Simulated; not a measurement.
# TaNiN2, PBE: a self-consistent calculation at fixed positions

Program: an electronic-structure code (development build), plane waves with its own PAW datasets. The cell is a known structure type with other elements put in, at an estimated volume. It was generated, and needn't be a real material.

## Input

Lengths are in Å, energies in eV and positions fractional. Keys for the starting density, mixing and convergence are left out.

```yaml
crystal:
  lattice:
    - [3.0811117, 0.0, 0.0]
    - [-1.54055635, 2.66832512, 0.0]
    - [0.0, -1.77888075, 5.71093369]
  atoms:
    - { symbol: Ta, position: [0.5, 0.0, 0.5] }
    - { symbol: Ni, position: [0.0, 0.0, 0.0] }
    - { symbol: "N", position: [0.119, 0.238, 0.357] }
    - { symbol: "N", position: [0.881, 0.762, 0.643] }
kpoints:
  mp_grid: { grid: [7, 7, 3], shift: [0.0, 0.5, 0.5] }
magnetization:
  spin_polarized: false
scf:
  occupations: { method: cold, width: 0.0145 }
  lower_state_search: "off"
hamiltonian:
  pseudopotentials: { kind: paw }
  xc: pbe
basis:
  ecutwfc: 420
```

## Result

- Free energy: -16539.6021 eV per cell, -4134.9005 eV per atom (its zero depends on the PAW datasets)
- Energy extrapolated to zero smearing: -16539.6021 eV per cell
- Valence electrons: 41
- k-points at the start of the run: 44
- Spin: not polarised

Electrons near each atom are the smooth valence density's integral over a sphere (radii in Å: Ta 1.40, Ni 1.38, N 1.02). The spheres may overlap, only waves up to 11 Å⁻¹ are summed, and the values aren't ionic charges.

| Atom | Electrons |
|---|---|
| Ta 1 | 12.52 |
| Ni 2 | 17.35 |
| N 3 | 5.30 |
| N 4 | 5.30 |

Long-wave Fourier components of the smooth valence density, as its integral over the cell times exp(-iG·r), in electrons:

| h k l | d, Å | Re | Im |
|---|---|---|---|
| 0 0 1 | 5.711 | 0.40 | 0.00 |
| 0 0 2 | 2.856 | 18.0 | 0.00 |
| 0 1 -1 | 2.636 | 11.7 | 0.00 |
| 1 0 0 | 2.636 | 11.7 | 0.00 |
| 1 -1 0 | 2.636 | 11.7 | 0.00 |
| 1 0 -1 | 2.548 | 18.1 | 0.00 |
| 1 -1 1 | 2.548 | 18.1 | 0.00 |
| 0 1 0 | 2.548 | 18.1 | 0.00 |
| 1 -1 -1 | 2.265 | 10.8 | 0.00 |
| 0 1 -2 | 2.265 | 10.8 | 0.00 |
| 1 0 1 | 2.265 | 10.8 | 0.00 |
| 1 0 -2 | 2.105 | 3.19 | 0.00 |
| 1 -1 2 | 2.105 | 3.19 | 0.00 |
| 0 1 1 | 2.105 | 3.18 | 0.00 |

This state isn't known to be the ground state.
